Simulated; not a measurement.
# Hg8I4O4, PBE: a self-consistent calculation at fixed positions

Program: an electronic-structure code (development build), plane waves with its own PAW datasets. The cell is a slab in vacuum. It was generated, and needn't be a real material.

## Input

Lengths are in Å, energies in eV and positions fractional. Keys for the starting density, mixing and convergence are left out.

```yaml
crystal:
  lattice:
    - [9.796503, 0.0, 0.0]
    - [-1.371938, -6.677195, 0.0]
    - [0.0, 0.0, 13.657025]
  atoms:
    - { symbol: Hg, position: [0.252725, 0.808151, 0.176613] }
    - { symbol: Hg, position: [0.006103, 0.760145, 0.251175] }
    - { symbol: Hg, position: [0.093032, 0.288554, 0.411965] }
    - { symbol: Hg, position: [0.334773, 0.324541, 0.33429] }
    - { symbol: Hg, position: [0.781436, 0.852389, 0.465541] }
    - { symbol: Hg, position: [0.619829, 0.749286, 0.221574] }
    - { symbol: Hg, position: [0.561325, 0.233505, 0.137159] }
    - { symbol: Hg, position: [0.729828, 0.351387, 0.360788] }
    - { symbol: I, position: [0.792043, 0.681139, 0.025246] }
    - { symbol: I, position: [0.464883, 0.886113, 0.40418] }
    - { symbol: I, position: [0.265121, 0.335837, 0.077618] }
    - { symbol: I, position: [0.885894, 0.2, 0.188835] }
    - { symbol: O, position: [0.47396, 0.859784, 0.129612] }
    - { symbol: O, position: [0.791709, 0.699582, 0.320636] }
    - { symbol: O, position: [0.870288, 0.221389, 0.456211] }
    - { symbol: O, position: [0.553183, 0.376028, 0.264462] }
kpoints:
  mp_grid: { grid: [2, 3, 1], shift: [0.5, 0.5, 0.0] }
magnetization:
  spin_polarized: false
scf:
  occupations: { method: methfessel_paxton, width: 0.1467 }
  lower_state_search: "off"
hamiltonian:
  pseudopotentials: { kind: paw }
  xc: pbe
basis:
  ecutwfc: 420
```

## Result

- Free energy: -142819.7603 eV per cell, -8926.2350 eV per atom (its zero depends on the PAW datasets)
- Energy extrapolated to zero smearing: -142819.7681 eV per cell
- Valence electrons: 252
- k-points at the start of the run: 3
- Spin: not polarised

Electrons near each atom are the smooth valence density's integral over a sphere (radii in Å: Hg 1.40, I 1.40, O 0.95). The spheres may overlap, only waves up to 11 Å⁻¹ are summed, and the values aren't ionic charges.

| Atom | Electrons |
|---|---|
| Hg 1 | 18.49 |
| Hg 2 | 18.50 |
| Hg 3 | 18.52 |
| Hg 4 | 18.48 |
| Hg 5 | 18.37 |
| Hg 6 | 18.46 |
| Hg 7 | 18.50 |
| Hg 8 | 18.47 |
| I 9 | 14.98 |
| I 10 | 15.02 |
| I 11 | 15.00 |
| I 12 | 15.01 |
| O 13 | 5.44 |
| O 14 | 5.49 |
| O 15 | 5.43 |
| O 16 | 5.57 |

Long-wave Fourier components of the smooth valence density, as its integral over the cell times exp(-iG·r), in electrons:

| h k l | d, Å | Re | Im |
|---|---|---|---|
| 0 0 1 | 13.657 | -14.2 | -169 |
| 1 0 0 | 9.596 | -12.0 | 28.4 |
| 1 0 1 | 7.852 | -3.04 | 0.35 |
| 1 0 -1 | 7.852 | -21.7 | -27.6 |
| 0 0 2 | 6.829 | -23.3 | 7.97 |
| 0 1 0 | 6.677 | -2.16 | -2.26 |
| 1 -1 0 | 6.085 | 19.7 | 2.35 |
| 0 1 1 | 5.999 | -12.5 | 15.4 |
| 0 1 -1 | 5.999 | -6.94 | 8.60 |
| 1 0 2 | 5.564 | -2.21 | 21.8 |
| 1 0 -2 | 5.564 | 20.1 | -2.02 |
| 1 -1 1 | 5.558 | -9.87 | -28.5 |
| 1 -1 -1 | 5.558 | 5.72 | -26.0 |
| 1 1 0 | 5.027 | -27.1 | 2.89 |

This state isn't known to be the ground state.
